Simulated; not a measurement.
# O6Ba2MoCo, PBE: a self-consistent calculation at fixed positions

Program: an electronic-structure code (development build), plane waves with its own PAW datasets. The cell is strained, with displaced atoms. It was generated, and needn't be a real material.

## Input

Lengths are in Å, energies in eV and positions fractional. Keys for the starting density, mixing and convergence are left out.

```yaml
crystal:
  lattice:
    - [-0.000953, 3.926101, 3.928165]
    - [3.927367, 4.8e-05, 3.927165]
    - [3.927757, 3.925491, -0.000343]
  atoms:
    - { symbol: O, position: [0.762654, 0.263131, 0.202687] }
    - { symbol: O, position: [0.280635, 0.748041, 0.260202] }
    - { symbol: O, position: [0.293069, 0.758497, 0.71669] }
    - { symbol: O, position: [0.71716, 0.276907, 0.753989] }
    - { symbol: O, position: [0.262568, 0.224148, 0.77897] }
    - { symbol: O, position: [0.775532, 0.75055, 0.249915] }
    - { symbol: Ba, position: [0.25665, 0.257846, 0.237609] }
    - { symbol: Ba, position: [0.748663, 0.747721, 0.785809] }
    - { symbol: Mo, position: [0.535696, 0.477371, 0.500405] }
    - { symbol: Co, position: [0.032075, 0.001781, 0.961582] }
kpoints:
  mp_grid: { grid: [4, 4, 4], shift: [0.0, 0.0, 0.0] }
magnetization:
  spin_polarized: false
scf:
  occupations: { method: gaussian, width: 0.2999 }
  lower_state_search: "off"
hamiltonian:
  pseudopotentials: { kind: paw }
  xc: pbe
basis:
  ecutwfc: 420
```

## Result

- Free energy: -25390.6349 eV per cell, -2539.0635 eV per atom (its zero depends on the PAW datasets)
- Energy extrapolated to zero smearing: -25390.5426 eV per cell
- Valence electrons: 87
- k-points at the start of the run: 36
- Spin: not polarised

Electrons near each atom are the smooth valence density's integral over a sphere (radii in Å: O 0.95, Ba 1.40, Mo 1.40, Co 1.39). The spheres may overlap, only waves up to 11 Å⁻¹ are summed, and the values aren't ionic charges.

| Atom | Electrons |
|---|---|
| O 1 | 5.70 |
| O 2 | 5.70 |
| O 3 | 5.74 |
| O 4 | 5.87 |
| O 5 | 5.75 |
| O 6 | 5.70 |
| Ba 7 | 7.49 |
| Ba 8 | 7.52 |
| Mo 9 | 13.81 |
| Co 10 | 17.45 |

Long-wave Fourier components of the smooth valence density, as its integral over the cell times exp(-iG·r), in electrons:

| h k l | d, Å | Re | Im |
|---|---|---|---|
| 1 0 0 | 4.536 | 1.26 | -0.58 |
| 0 0 1 | 4.535 | 6.89 | 3.32 |
| 1 1 1 | 4.534 | 3.50 | 1.46 |
| 0 1 0 | 4.534 | 3.77 | -1.33 |
| 0 1 1 | 3.928 | 22.9 | 2.18 |
| 1 1 0 | 3.928 | 22.5 | -6.14 |
| 1 0 1 | 3.926 | 23.0 | -1.59 |
| 1 0 -1 | 2.778 | 15.5 | -2.13 |
| 1 2 1 | 2.777 | 16.2 | -0.85 |
| 1 -1 0 | 2.777 | 15.9 | -6.24 |
| 2 1 1 | 2.777 | 16.2 | -3.28 |
| 1 1 2 | 2.776 | 15.9 | -1.15 |
| 0 1 -1 | 2.776 | 15.6 | -5.52 |
| 1 -1 -1 | 2.369 | 4.01 | -2.96 |

This state isn't known to be the ground state.
